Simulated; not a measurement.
# Ge2ThRu2, PBE: a self-consistent calculation at fixed positions

Program: an electronic-structure code (development build), plane waves with its own PAW datasets. The cell matches entry 1539361 of the Crystallography Open Database, at 1.003 times its volume per atom.

## Input

Lengths are in Å, energies in eV and positions fractional. Keys for the starting density, mixing and convergence are left out.

```yaml
crystal:
  lattice:
    - [0.0, 4.267879, 0.0]
    - [4.267879, 0.0, 0.0]
    - [2.13394, 2.13394, -4.975523]
  atoms:
    - { symbol: Ge, position: [0.375, 0.375, 0.25] }
    - { symbol: Ge, position: [0.625, 0.625, 0.75] }
    - { symbol: Th, position: [0.0, 0.0, 0.0] }
    - { symbol: Ru, position: [0.75, 0.25, 0.5] }
    - { symbol: Ru, position: [0.25, 0.75, 0.5] }
kpoints:
  mp_grid: { grid: [5, 5, 4], shift: [0.0, 0.0, 0.0] }
magnetization:
  spin_polarized: false
scf:
  occupations: { method: fermi_dirac }
  lower_state_search: "off"
hamiltonian:
  pseudopotentials: { kind: paw }
  xc: pbe
basis:
  ecutwfc: 420
```

## Result

- Free energy: -33584.3794 eV per cell, -6716.8759 eV per atom (its zero depends on the PAW datasets)
- Energy extrapolated to zero smearing: -33584.3349 eV per cell
- Valence electrons: 72
- k-points at the start of the run: 33
- Spin: not polarised

Electrons near each atom are the smooth valence density's integral over a sphere (radii in Å: Ge 1.40, Th 1.40, Ru 1.40). The spheres may overlap, only waves up to 11 Å⁻¹ are summed, and the values aren't ionic charges.

| Atom | Electrons |
|---|---|
| Ge 1 | 13.50 |
| Ge 2 | 13.50 |
| Th 3 | 8.48 |
| Ru 4 | 15.37 |
| Ru 5 | 15.37 |

Long-wave Fourier components of the smooth valence density, as its integral over the cell times exp(-iG·r), in electrons:

| h k l | d, Å | Re | Im |
|---|---|---|---|
| 0 0 1 | 4.976 | -18.8 | 0.00 |
| 0 1 0 | 3.922 | -9.68 | 0.00 |
| 0 1 1 | 3.922 | -9.68 | 0.00 |
| 1 0 0 | 3.922 | -9.68 | 0.00 |
| 1 0 1 | 3.922 | -9.68 | 0.00 |
| 1 -1 0 | 3.018 | 3.74 | 0.00 |
| 1 1 1 | 3.018 | 3.74 | 0.00 |
| 0 1 2 | 2.619 | 15.3 | 0.00 |
| 1 0 2 | 2.619 | 15.3 | 0.00 |
| 0 1 -1 | 2.619 | 15.3 | 0.00 |
| 1 0 -1 | 2.619 | 15.3 | 0.00 |
| 1 1 2 | 2.580 | 19.1 | 0.00 |
| 1 -1 1 | 2.580 | 19.1 | 0.00 |
| 1 -1 -1 | 2.580 | 19.1 | 0.00 |

This state isn't known to be the ground state.
